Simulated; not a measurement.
# NpO2, PBE: a self-consistent calculation at fixed positions

Program: an electronic-structure code (development build), plane waves with its own PAW datasets. The cell matches entry 9009025 of the Crystallography Open Database, at 1.010 times its volume per atom.

## Input

Lengths are in Å, energies in eV and positions fractional. Keys for the starting density, mixing and convergence are left out.

```yaml
crystal:
  lattice:
    - [0.0, 2.726177, 2.726177]
    - [2.726177, 0.0, 2.726177]
    - [2.726177, 2.726177, 0.0]
  atoms:
    - { symbol: Np, position: [0.0, 0.0, 0.0] }
    - { symbol: O, position: [0.25, 0.25, 0.25] }
    - { symbol: O, position: [0.75, 0.75, 0.75] }
kpoints:
  mp_grid: { grid: [6, 6, 6], shift: [0.0, 0.0, 0.0] }
magnetization:
  spin_polarized: false
scf:
  occupations: { method: fermi_dirac, width: 0.1346 }
  lower_state_search: "off"
hamiltonian:
  pseudopotentials: { kind: paw }
  xc: pbe
basis:
  ecutwfc: 420
```

## Result

- Free energy: -15703.3040 eV per cell, -5234.4347 eV per atom (its zero depends on the PAW datasets)
- Energy extrapolated to zero smearing: -15703.0185 eV per cell
- Valence electrons: 27
- k-points at the start of the run: 16
- Spin: not polarised

Electrons near each atom are the smooth valence density's integral over a sphere (radii in Å: Np 1.40, O 0.95). The spheres may overlap, only waves up to 11 Å⁻¹ are summed, and the values aren't ionic charges.

| Atom | Electrons |
|---|---|
| Np 1 | 12.10 |
| O 2 | 5.70 |
| O 3 | 5.70 |

Long-wave Fourier components of the smooth valence density, as the integral over the cell of the density times exp(-iG·r), in electrons:

| h k l | d, Å | Re | Im |
|---|---|---|---|
| 0 0 1 | 3.148 | 6.97 | 0.00 |
| 0 1 0 | 3.148 | 6.97 | 0.00 |
| 1 0 0 | 3.148 | 6.97 | 0.00 |
| 1 1 1 | 3.148 | 6.97 | 0.00 |
| 0 1 1 | 2.726 | -2.81 | 0.00 |
| 1 0 1 | 2.726 | -2.81 | 0.00 |
| 1 1 0 | 2.726 | -2.81 | 0.00 |
| 0 1 -1 | 1.928 | 8.30 | 0.00 |
| 1 0 -1 | 1.928 | 8.30 | 0.00 |
| 1 1 2 | 1.928 | 8.30 | 0.00 |
| 1 -1 0 | 1.928 | 8.30 | 0.00 |
| 1 2 1 | 1.928 | 8.30 | 0.00 |
| 2 1 1 | 1.928 | 8.30 | 0.00 |
| 0 1 2 | 1.644 | 1.39 | 0.00 |

This state isn't known to be the ground state.
